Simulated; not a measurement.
# Sr2Ni2O4, r2SCAN: a self-consistent calculation at fixed positions

Program: an electronic-structure code (development build), plane waves with its own PAW datasets. The cell is strained, with displaced atoms. It was generated, and needn't be a real material.

## Input

Lengths are in Å, energies in eV and positions fractional. Keys for the starting density, mixing and convergence are left out.

```yaml
crystal:
  lattice:
    - [3.531579, 0.020715, 0.037521]
    - [1.718466, -7.790905, 0.0686]
    - [-0.04102, 0.023851, -3.890066]
  atoms:
    - { symbol: Sr, position: [0.35765, 0.355595, 0.777379] }
    - { symbol: Sr, position: [0.712752, 0.657687, 0.218262] }
    - { symbol: Ni, position: [0.104293, 0.870451, 0.709095] }
    - { symbol: Ni, position: [0.915955, 0.109861, 0.254353] }
    - { symbol: O, position: [0.908529, 0.113619, 0.745621] }
    - { symbol: O, position: [0.060004, 0.878667, 0.205375] }
    - { symbol: O, position: [0.161391, 0.645007, 0.775262] }
    - { symbol: O, position: [0.778265, 0.351445, 0.293248] }
kpoints:
  mp_grid: { grid: [5, 3, 5], shift: [0.5, 0.0, 0.0] }
magnetization:
  spin_polarized: false
scf:
  occupations: { method: fermi_dirac }
  lower_state_search: "off"
hamiltonian:
  pseudopotentials: { kind: paw }
  xc: r2scan
basis:
  ecutwfc: 500
```

## Result

- Free energy: -21079.7504 eV per cell, -2634.9688 eV per atom (its zero depends on the PAW datasets)
- Energy extrapolated to zero smearing: -21079.7038 eV per cell
- Valence electrons: 80
- k-points at the start of the run: 38
- Spin: not polarised

Electrons near each atom are the smooth valence density's integral over a sphere (radii in Å: Sr 1.40, Ni 1.38, O 0.95). The spheres may overlap, only waves up to 11 Å⁻¹ are summed, and the values aren't ionic charges.

| Atom | Electrons |
|---|---|
| Sr 1 | 8.24 |
| Sr 2 | 8.25 |
| Ni 3 | 18.40 |
| Ni 4 | 18.36 |
| O 5 | 5.71 |
| O 6 | 5.77 |
| O 7 | 5.79 |
| O 8 | 5.72 |

Long-wave Fourier components of the smooth valence density, as its integral over the cell times exp(-iG·r), in electrons:

| h k l | d, Å | Re | Im |
|---|---|---|---|
| 0 1 0 | 7.800 | 16.4 | 2.06 |
| 0 2 0 | 3.900 | -3.79 | 0.58 |
| 0 0 1 | 3.889 | -1.30 | -0.11 |
| 0 1 -1 | 3.498 | 8.99 | 2.24 |
| 0 1 1 | 3.463 | -14.6 | -1.30 |
| 1 0 0 | 3.453 | 31.0 | 1.06 |
| 1 1 0 | 3.435 | 37.5 | 3.48 |
| 1 -1 0 | 2.938 | 9.31 | -3.67 |
| 1 2 0 | 2.905 | 20.6 | -2.86 |
| 0 2 -1 | 2.772 | 16.6 | -1.54 |
| 0 2 1 | 2.737 | -16.8 | -5.47 |
| 1 0 -1 | 2.605 | -26.5 | 1.39 |
| 1 1 -1 | 2.605 | 11.4 | 1.07 |
| 0 3 0 | 2.600 | -5.53 | -3.97 |

This state isn't known to be the ground state.
